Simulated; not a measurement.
# Bi2Ag2K3, a composed functional: a self-consistent calculation at fixed positions

Program: an electronic-structure code (development build), plane waves with its own PAW datasets. The cell is a crystal's, with a point defect. It was generated, and needn't be a real material.

## Input

Lengths are in Å, energies in eV and positions fractional. Keys for the starting density, mixing and convergence are left out.

```yaml
crystal:
  lattice:
    - [5.334006, 4.228517, 0.002809]
    - [5.33055, -4.224161, 0.00745]
    - [-0.00615, 0.003505, -6.375213]
  atoms:
    - { symbol: Bi, position: [0.223254, 0.780147, 0.757812] }
    - { symbol: Bi, position: [0.752271, 0.23267, 0.269469] }
    - { symbol: Ag, position: [0.503784, 0.472432, 0.979539] }
    - { symbol: Ag, position: [0.525816, 0.51122, 0.485109] }
    - { symbol: K, position: [0.332778, 0.031212, 0.238259] }
    - { symbol: K, position: [0.978312, 0.705663, 0.241387] }
    - { symbol: K, position: [0.011715, 0.313912, 0.793703] }
kpoints:
  mp_grid: { grid: [3, 3, 3], shift: [0.0, 0.0, 0.5] }
magnetization:
  spin_polarized: false
scf:
  occupations: { method: fermi_dirac }
  lower_state_search: "off"
hamiltonian:
  pseudopotentials: { kind: paw }
  xc: { exchange: r2scan, correlation: pbe }
basis:
  ecutwfc: 500
```

## Result

- Free energy: -44654.0107 eV per cell, -6379.1444 eV per atom (its zero depends on the PAW datasets)
- Energy extrapolated to zero smearing: -44653.9132 eV per cell
- Valence electrons: 95
- k-points at the start of the run: 14
- Spin: not polarised

Electrons near each atom are the smooth valence density's integral over a sphere (radii in Å: Bi 1.40, Ag 1.40, K 1.40). The spheres may overlap, only waves up to 11 Å⁻¹ are summed, and the values aren't ionic charges.

| Atom | Electrons |
|---|---|
| Bi 1 | 12.86 |
| Bi 2 | 12.97 |
| Ag 3 | 17.99 |
| Ag 4 | 18.05 |
| K 5 | 7.83 |
| K 6 | 7.82 |
| K 7 | 7.82 |

Long-wave Fourier components of the smooth valence density, as its integral over the cell times exp(-iG·r), in electrons:

| h k l | d, Å | Re | Im |
|---|---|---|---|
| 1 0 0 | 6.627 | -20.7 | -2.70 |
| 0 1 0 | 6.622 | -28.1 | -3.09 |
| 0 0 1 | 6.375 | 2.00 | -7.07 |
| 1 1 0 | 5.332 | 45.9 | -5.60 |
| 0 1 -1 | 4.597 | 10.6 | 3.45 |
| 1 0 -1 | 4.595 | -16.1 | -8.81 |
| 1 0 1 | 4.594 | 19.8 | -0.37 |
| 0 1 1 | 4.588 | -10.8 | -10.1 |
| 1 -1 0 | 4.226 | 4.50 | -13.1 |
| 1 1 -1 | 4.094 | -8.66 | -0.42 |
| 1 1 1 | 4.086 | 5.16 | 8.47 |
| 1 -1 1 | 3.524 | -11.9 | 0.82 |
| 1 -1 -1 | 3.521 | 11.4 | -2.72 |
| 2 0 0 | 3.313 | 17.2 | -2.22 |

This state isn't known to be the ground state.
